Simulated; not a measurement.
# Mg2H2P6, Hartree-Fock: a self-consistent calculation at fixed positions

Program: an electronic-structure code (development build), plane waves with its own PAW datasets. The cell is a known structure type with other elements put in, at an estimated volume. It was generated, and needn't be a real material.

## Input

Lengths are in Å, energies in eV and positions fractional. Keys for the starting density, mixing and convergence are left out.

```yaml
crystal:
  lattice:
    - [2.73149, 4.731078, 0.0]
    - [-2.73149, 4.731078, 0.0]
    - [0.0, -3.154048, 5.90221]
  atoms:
    - { symbol: Mg, position: [0.0, 0.0, 0.0] }
    - { symbol: Mg, position: [0.5, 0.5, 0.5] }
    - { symbol: H, position: [0.25, 0.25, 0.75] }
    - { symbol: H, position: [0.75, 0.75, 0.25] }
    - { symbol: P, position: [0.529, 0.971, 0.75] }
    - { symbol: P, position: [0.25, 0.529, 0.75] }
    - { symbol: P, position: [0.971, 0.25, 0.75] }
    - { symbol: P, position: [0.471, 0.029, 0.25] }
    - { symbol: P, position: [0.75, 0.471, 0.25] }
    - { symbol: P, position: [0.029, 0.75, 0.25] }
kpoints:
  mp_grid: { grid: [2, 2, 2], shift: [0, 0, 0] }
magnetization:
  spin_polarized: false
scf:
  occupations: { method: fermi_dirac }
hamiltonian:
  pseudopotentials: { kind: paw }
  xc: hf
basis:
  ecutwfc: 420
```

## Result

The hybrid ran on the mesh above. Its free energy and density were then corrected to a 4×4×3 mesh, by adding the change that a PBE run showed between the two meshes.

- Free energy: -8296.7885 eV per cell, -829.6789 eV per atom (its zero depends on the PAW datasets)
- Valence electrons: 52
- k-points at the start of the run: 4
- Spin: not polarised

Electrons near each atom are the smooth valence density's integral over a sphere (radii in Å: Mg 1.40, H 0.66, P 1.39). The spheres may overlap, only waves up to 11 Å⁻¹ are summed, and the values aren't ionic charges.

| Atom | Electrons |
|---|---|
| Mg 1 | 9.44 |
| Mg 2 | 9.44 |
| H 3 | 0.91 |
| H 4 | 0.91 |
| P 5 | 4.51 |
| P 6 | 4.51 |
| P 7 | 4.51 |
| P 8 | 4.51 |
| P 9 | 4.51 |
| P 10 | 4.51 |

Long-wave Fourier components of the smooth valence density, as its integral over the cell times exp(-iG·r), in electrons:

| h k l | d, Å | Re | Im |
|---|---|---|---|
| 1 0 -1 | 4.173 | 11.1 | 0.00 |
| 0 1 -1 | 4.173 | 11.1 | 0.00 |
| 1 1 0 | 4.173 | 11.0 | 0.00 |
| 1 0 1 | 3.232 | 18.6 | 0.00 |
| 1 1 -2 | 3.232 | 18.6 | 0.00 |
| 0 1 1 | 3.232 | 18.6 | 0.00 |
| 0 0 2 | 2.951 | 4.22 | 0.00 |
| 1 -1 0 | 2.732 | 10.6 | 0.00 |
| 2 1 -1 | 2.732 | 10.6 | 0.00 |
| 1 2 -1 | 2.732 | 10.6 | 0.00 |
| 2 1 -2 | 2.479 | -4.79 | 0.00 |
| 1 2 -2 | 2.479 | 4.79 | 0.00 |
| 1 -1 1 | 2.479 | -4.79 | 0.00 |
| 1 -1 -1 | 2.479 | 4.79 | 0.00 |

This state isn't known to be the ground state.
